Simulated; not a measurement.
# LuRu2Si2, LDA: a self-consistent calculation at fixed positions

Program: an electronic-structure code (development build), plane waves with its own PAW datasets. The cell is strained, with displaced atoms. It was generated, and needn't be a real material.

## Input

Lengths are in Å, energies in eV and positions fractional. Keys for the starting density, mixing and convergence are left out.

```yaml
crystal:
  lattice:
    - [-0.012892, 4.190758, -0.02515]
    - [4.164068, -0.012892, -0.008862]
    - [2.085683, 2.11758, -4.742507]
  atoms:
    - { symbol: Lu, position: [0.9605, 0.997344, 0.025457] }
    - { symbol: Ru, position: [0.789617, 0.252357, 0.478039] }
    - { symbol: Ru, position: [0.235939, 0.757625, 0.491276] }
    - { symbol: Si, position: [0.306005, 0.245641, 0.432084] }
    - { symbol: Si, position: [0.709564, 0.708719, 0.581581] }
kpoints:
  mp_grid: { grid: [5, 5, 4], shift: [0.0, 0.0, 0.0] }
magnetization:
  spin_polarized: false
scf:
  occupations: { method: gaussian, width: 0.1168 }
  lower_state_search: "off"
hamiltonian:
  pseudopotentials: { kind: paw }
  xc: lda
basis:
  ecutwfc: 420
```

## Result

- Free energy: -27224.4545 eV per cell, -5444.8909 eV per atom (its zero depends on the PAW datasets)
- Energy extrapolated to zero smearing: -27224.4447 eV per cell
- Valence electrons: 65
- k-points at the start of the run: 51
- Spin: not polarised

Electrons near each atom are the smooth valence density's integral over a sphere (radii in Å: Lu 1.40, Ru 1.40, Si 1.40). The spheres may overlap, only waves up to 11 Å⁻¹ are summed, and the values aren't ionic charges.

| Atom | Electrons |
|---|---|
| Lu 1 | 22.91 |
| Ru 2 | 16.23 |
| Ru 3 | 16.29 |
| Si 4 | 5.57 |
| Si 5 | 5.13 |

Long-wave Fourier components of the smooth valence density, as its integral over the cell times exp(-iG·r), in electrons:

| h k l | d, Å | Re | Im |
|---|---|---|---|
| 0 0 1 | 4.725 | -9.42 | -5.68 |
| 1 0 1 | 3.848 | 15.7 | 1.72 |
| 0 1 1 | 3.817 | 16.5 | -3.01 |
| 1 0 0 | 3.814 | 21.7 | 4.50 |
| 0 1 0 | 3.804 | 19.4 | 0.27 |
| 1 -1 0 | 2.963 | -0.38 | 4.40 |
| 1 1 1 | 2.945 | -0.14 | 2.22 |
| 1 0 2 | 2.533 | 17.4 | -1.07 |
| 0 1 2 | 2.518 | 17.0 | -4.20 |
| 1 -1 1 | 2.516 | 30.1 | 2.17 |
| 1 1 2 | 2.512 | 30.3 | 0.41 |
| 0 1 -1 | 2.507 | 15.9 | 2.74 |
| 1 -1 -1 | 2.504 | 28.6 | 3.78 |
| 1 0 -1 | 2.503 | 11.4 | 6.60 |

This state isn't known to be the ground state.
